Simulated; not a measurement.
# Cl5MnBr2SbI3, a composed functional: a self-consistent calculation at fixed positions

Program: an electronic-structure code (development build), plane waves with its own PAW datasets. The cell is a crystal's, with a point defect. It was generated, and needn't be a real material.

## Input

Lengths are in Å, energies in eV and positions fractional. Keys for the starting density, mixing and convergence are left out.

```yaml
crystal:
  lattice:
    - [7.017246, 0.198184, 0.13531]
    - [1.293587, 7.272721, 0.080707]
    - [1.080383, 0.221411, 8.0845]
  atoms:
    - { symbol: Cl, position: [0.755955, 0.680066, 0.40787] }
    - { symbol: Mn, position: [0.293995, 0.302149, 0.57779] }
    - { symbol: Cl, position: [0.845374, 0.199961, 0.490003] }
    - { symbol: Cl, position: [0.182397, 0.776459, 0.565605] }
    - { symbol: Br, position: [0.45894, 0.276772, 0.890499] }
    - { symbol: Br, position: [0.515083, 0.798671, 0.084367] }
    - { symbol: Sb, position: [0.986234, 0.517702, 0.488257] }
    - { symbol: I, position: [0.618885, 0.244824, 0.173741] }
    - { symbol: I, position: [0.340507, 0.733948, 0.814276] }
    - { symbol: I, position: [0.985374, 0.992079, 0.014127] }
    - { symbol: Cl, position: [0.117883, 0.430372, 0.198277] }
    - { symbol: Cl, position: [0.936783, 0.569023, 0.770535] }
kpoints:
  mp_grid: { grid: [3, 3, 3], shift: [0.5, 0.5, 0.0] }
magnetization:
  spin_polarized: false
scf:
  occupations: { method: fermi_dirac, width: 0.1459 }
  lower_state_search: "off"
hamiltonian:
  pseudopotentials: { kind: paw }
  xc:
    exchange: { pbe: { weight: 1.0, kappa: 1.225, mu: 0.1877 } }
    correlation: pbe
basis:
  ecutwfc: 420
```

## Result

- Free energy: -43723.6556 eV per cell, -3643.6380 eV per atom (its zero depends on the PAW datasets)
- Energy extrapolated to zero smearing: -43723.2099 eV per cell
- Valence electrons: 130
- k-points at the start of the run: 14
- Spin: not polarised

Electrons near each atom are the smooth valence density's integral over a sphere (radii in Å: Cl 1.28, Mn 1.40, Br 1.40, Sb 1.40, I 1.40). The spheres may overlap, only waves up to 11 Å⁻¹ are summed, and the values aren't ionic charges.

| Atom | Electrons |
|---|---|
| Cl 1 | 6.52 |
| Mn 2 | 13.79 |
| Cl 3 | 6.12 |
| Cl 4 | 6.24 |
| Br 5 | 5.98 |
| Br 6 | 5.97 |
| Sb 7 | 13.58 |
| I 8 | 14.91 |
| I 9 | 14.95 |
| I 10 | 14.94 |
| Cl 11 | 6.19 |
| Cl 12 | 6.27 |

Long-wave Fourier components of the smooth valence density, as its integral over the cell times exp(-iG·r), in electrons:

| h k l | d, Å | Re | Im |
|---|---|---|---|
| 0 0 1 | 8.060 | -1.33 | 4.37 |
| 0 1 0 | 7.230 | -13.5 | -5.38 |
| 1 0 0 | 6.804 | 10.2 | -10.2 |
| 1 0 1 | 5.610 | 11.2 | 4.46 |
| 1 1 0 | 5.526 | 4.99 | 13.9 |
| 0 1 1 | 5.467 | 9.45 | 1.19 |
| 0 1 -1 | 5.301 | 44.9 | 9.23 |
| 1 1 1 | 4.888 | 38.2 | 2.63 |
| 1 0 -1 | 4.867 | -38.9 | 5.24 |
| 1 -1 0 | 4.531 | -12.5 | -1.78 |
| 1 1 -1 | 4.287 | 26.0 | -2.51 |
| 1 -1 1 | 4.084 | 4.44 | 3.34 |
| 0 0 2 | 4.030 | 17.9 | -11.5 |
| 1 -1 -1 | 3.827 | 9.98 | 2.16 |

This state isn't known to be the ground state.
